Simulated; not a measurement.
# Gd2Os4, PBEsol: a self-consistent calculation at fixed positions

Program: an electronic-structure code (development build), plane waves with its own PAW datasets. The cell is a known structure type with other elements put in, at an estimated volume. It was generated, and needn't be a real material.

## Input

Lengths are in Å, energies in eV and positions fractional. Keys for the starting density, mixing and convergence are left out.

```yaml
crystal:
  lattice:
    - [0.0, 3.914567, 3.914567]
    - [3.914567, 0.0, 3.914567]
    - [3.914567, 3.914567, 0.0]
  atoms:
    - { symbol: Gd, position: [0.0, 0.0, 0.0], spin: 7, spin_axis: [1.0, 0.0, 0.0] }
    - { symbol: Gd, position: [0.25, 0.25, 0.25], spin: 7, spin_axis: [-0.5, 0.86602, 0.0] }
    - { symbol: Os, position: [0.625, 0.625, 0.625], spin: 2, spin_axis: [-0.49999, -0.86603, 0.0] }
    - { symbol: Os, position: [0.125, 0.625, 0.625], spin: 2, spin_axis: [1.0, 1.0e-05, 0.0] }
    - { symbol: Os, position: [0.625, 0.625, 0.125], spin: 2, spin_axis: [-0.50002, 0.86602, 0.0] }
    - { symbol: Os, position: [0.625, 0.125, 0.625], spin: 2, spin_axis: [-0.49998, -0.86604, 0.0] }
kpoints:
  mp_grid: { grid: [4, 4, 4], shift: [0.0, 0.0, 0.0] }
magnetization:
  noncollinear: true
  spin_orbit: false
scf:
  occupations: { method: fermi_dirac }
hamiltonian:
  pseudopotentials: { kind: paw }
  xc: pbesol
basis:
  ecutwfc: 420
```

## Result

- Free energy: -63460.4451 eV per cell, -10576.7409 eV per atom (its zero depends on the PAW datasets)
- Energy extrapolated to zero smearing: -63460.3309 eV per cell
- Valence electrons: 100
- k-points at the start of the run: 36
- Spin: spinor wavefunctions
- Total spin moment of the cell: about (6.7, 11.6, 0.0) μB

Electrons near each atom are the smooth valence density's integral over a sphere (radii in Å: Gd 1.40, Os 1.40). The spheres may overlap, only waves up to 11 Å⁻¹ are summed, and the values aren't ionic charges. The spin moments are the program's own, under a smooth weight round each atom that overlaps its neighbours', so an atom can show some of a neighbour's spin and they needn't add up to the total.

| Atom | Electrons | Spin moment (x, y, z), μB |
|---|---|---|
| Gd 1 | 15.75 | 3.33, 5.77, 0.00 |
| Gd 2 | 15.75 | 3.33, 5.77, 0.00 |
| Os 3 | 14.73 | -0.08, -0.14, 0.00 |
| Os 4 | 14.73 | -0.08, -0.14, 0.00 |
| Os 5 | 14.73 | -0.08, -0.14, 0.00 |
| Os 6 | 14.73 | -0.08, -0.14, 0.00 |

Long-wave Fourier components of the smooth valence density, as the integral over the cell of the density times exp(-iG·r), in electrons:

| h k l | d, Å | Re | Im |
|---|---|---|---|
| 0 0 1 | 4.520 | -3.70 | 3.70 |
| 0 1 0 | 4.520 | -3.70 | 3.70 |
| 1 0 0 | 4.520 | -3.70 | 3.70 |
| 1 1 1 | 4.520 | -3.70 | -3.70 |
| 0 1 -1 | 2.768 | 19.2 | 0.00 |
| 1 0 -1 | 2.768 | 19.2 | 0.00 |
| 1 1 2 | 2.768 | 19.2 | 0.00 |
| 1 2 1 | 2.768 | 19.2 | 0.00 |
| 1 -1 0 | 2.768 | 19.2 | 0.00 |
| 2 1 1 | 2.768 | 19.2 | 0.00 |
| 0 1 2 | 2.361 | 17.6 | 17.6 |
| 0 2 1 | 2.361 | 17.6 | 17.6 |
| 1 0 2 | 2.361 | 17.6 | 17.6 |
| 1 1 -1 | 2.361 | 17.6 | -17.6 |

This state isn't known to be the ground state.
